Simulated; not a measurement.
# AsGe, r2SCAN: a self-consistent calculation at fixed positions

Program: an electronic-structure code (development build), plane waves with its own PAW datasets. The cell is a known structure type with other elements put in, then strained and with its atoms displaced. It was generated, and needn't be a real material.

## Input

Lengths are in Å, energies in eV and positions fractional. Keys for the starting density, mixing and convergence are left out.

```yaml
crystal:
  lattice:
    - [0.0113, 3.613482, 0.039718]
    - [3.637735, 0.0113, -0.003141]
    - [1.82699, 1.781117, -2.842918]
  atoms:
    - { symbol: As, position: [0.428318, 0.442188, 0.146371] }
    - { symbol: Ge, position: [0.026304, 0.006904, 0.996074] }
kpoints:
  mp_grid: { grid: [6, 6, 6], shift: [0.0, 0.0, 0.0] }
magnetization:
  spin_polarized: false
scf:
  occupations: { method: fermi_dirac, width: 0.1015 }
  lower_state_search: "off"
hamiltonian:
  pseudopotentials: { kind: paw }
  xc: r2scan
basis:
  ecutwfc: 500
```

## Result

- Free energy: -9167.2001 eV per cell, -4583.6001 eV per atom (its zero depends on the PAW datasets)
- Energy extrapolated to zero smearing: -9167.1891 eV per cell
- Valence electrons: 29
- k-points at the start of the run: 112
- Spin: not polarised

Electrons near each atom are the smooth valence density's integral over a sphere (radii in Å: As 1.40, Ge 1.40). The spheres may overlap, only waves up to 11 Å⁻¹ are summed, and the values aren't ionic charges.

| Atom | Electrons |
|---|---|
| As 1 | 14.26 |
| Ge 2 | 13.02 |

Long-wave Fourier components of the smooth valence density, as the integral over the cell of the density times exp(-iG·r), in electrons:

| h k l | d, Å | Re | Im |
|---|---|---|---|
| 1 0 0 | 3.085 | 0.44 | -6.07 |
| 0 1 1 | 3.072 | 1.10 | 5.21 |
| 0 1 0 | 3.067 | 0.21 | -4.05 |
| 1 0 1 | 3.025 | 0.57 | 3.22 |
| 0 0 1 | 2.861 | 15.3 | -7.54 |
| 1 1 1 | 2.571 | 17.6 | -2.56 |
| 1 -1 0 | 2.555 | 17.6 | -0.28 |
| 1 1 0 | 1.926 | 11.6 | 3.51 |
| 1 -1 -1 | 1.922 | 10.6 | 4.74 |
| 1 1 2 | 1.899 | 10.4 | -6.87 |
| 1 -1 1 | 1.890 | 11.4 | -5.63 |
| 0 2 1 | 1.819 | 13.0 | -1.65 |
| 2 0 1 | 1.806 | 12.7 | -2.14 |
| 1 0 -1 | 1.702 | 5.02 | -6.98 |

This state isn't known to be the ground state.
